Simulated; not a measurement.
# B6Rh2Ag, PBE: a self-consistent calculation at fixed positions

Program: an electronic-structure code (development build), plane waves with its own PAW datasets. The cell is a known structure type with other elements put in, then strained and with its atoms displaced. It was generated, and needn't be a real material.

## Input

Lengths are in Å, energies in eV and positions fractional. Keys for the starting density, mixing and convergence are left out.

```yaml
crystal:
  lattice:
    - [-1.550356, 3.143542, 4.089458]
    - [3.201231, -0.013561, 0.048639]
    - [1.522053, 3.121682, -4.082918]
  atoms:
    - { symbol: B, position: [0.540912, 0.302895, 0.933962] }
    - { symbol: B, position: [0.067014, 0.302603, 0.46167] }
    - { symbol: B, position: [0.460214, 0.690964, 0.066199] }
    - { symbol: B, position: [0.930961, 0.697177, 0.538952] }
    - { symbol: Rh, position: [0.335952, 0.850008, 0.651496] }
    - { symbol: Rh, position: [0.649432, 0.158798, 0.346025] }
    - { symbol: Ag, position: [0.00072, 0.000816, 0.995882] }
    - { symbol: B, position: [0.641742, 0.497955, 0.640849] }
    - { symbol: B, position: [0.359321, 0.506485, 0.360717] }
kpoints:
  mp_grid: { grid: [4, 6, 4], shift: [0.5, 0.5, 0.0] }
magnetization:
  spin_polarized: false
scf:
  occupations: { method: fermi_dirac }
  lower_state_search: "off"
hamiltonian:
  pseudopotentials: { kind: paw }
  xc: pbe
basis:
  ecutwfc: 420
```

## Result

- Free energy: -21328.9435 eV per cell, -2369.8826 eV per atom (its zero depends on the PAW datasets)
- Energy extrapolated to zero smearing: -21328.8826 eV per cell
- Valence electrons: 71
- k-points at the start of the run: 48
- Spin: not polarised

Electrons near each atom are the smooth valence density's integral over a sphere (radii in Å: B 1.15, Rh 1.40, Ag 1.40). The spheres may overlap, only waves up to 11 Å⁻¹ are summed, and the values aren't ionic charges.

| Atom | Electrons |
|---|---|
| B 1 | 3.36 |
| B 2 | 3.38 |
| B 3 | 3.36 |
| B 4 | 3.41 |
| Rh 5 | 17.23 |
| Rh 6 | 17.23 |
| Ag 7 | 17.96 |
| B 8 | 3.54 |
| B 9 | 3.56 |

Long-wave Fourier components of the smooth valence density, as its integral over the cell times exp(-iG·r), in electrons:

| h k l | d, Å | Re | Im |
|---|---|---|---|
| 1 0 0 | 4.988 | -2.59 | -0.74 |
| 0 0 1 | 4.977 | -3.21 | 0.32 |
| 1 0 -1 | 4.109 | 3.33 | -0.83 |
| 1 0 1 | 3.132 | 28.6 | 1.49 |
| 0 1 0 | 3.014 | 20.0 | -0.39 |
| 1 -1 -1 | 2.951 | 19.7 | 0.43 |
| 1 -1 0 | 2.860 | -6.14 | -1.51 |
| 0 1 1 | 2.840 | -6.15 | 0.63 |
| 2 0 -1 | 2.512 | 27.5 | 1.08 |
| 1 0 -2 | 2.508 | 27.4 | -0.07 |
| 2 0 0 | 2.494 | 6.46 | -0.75 |
| 0 0 2 | 2.489 | 7.35 | 0.46 |
| 0 1 -1 | 2.377 | 17.2 | -0.56 |
| 1 1 0 | 2.368 | 17.6 | 0.00 |

This state isn't known to be the ground state.
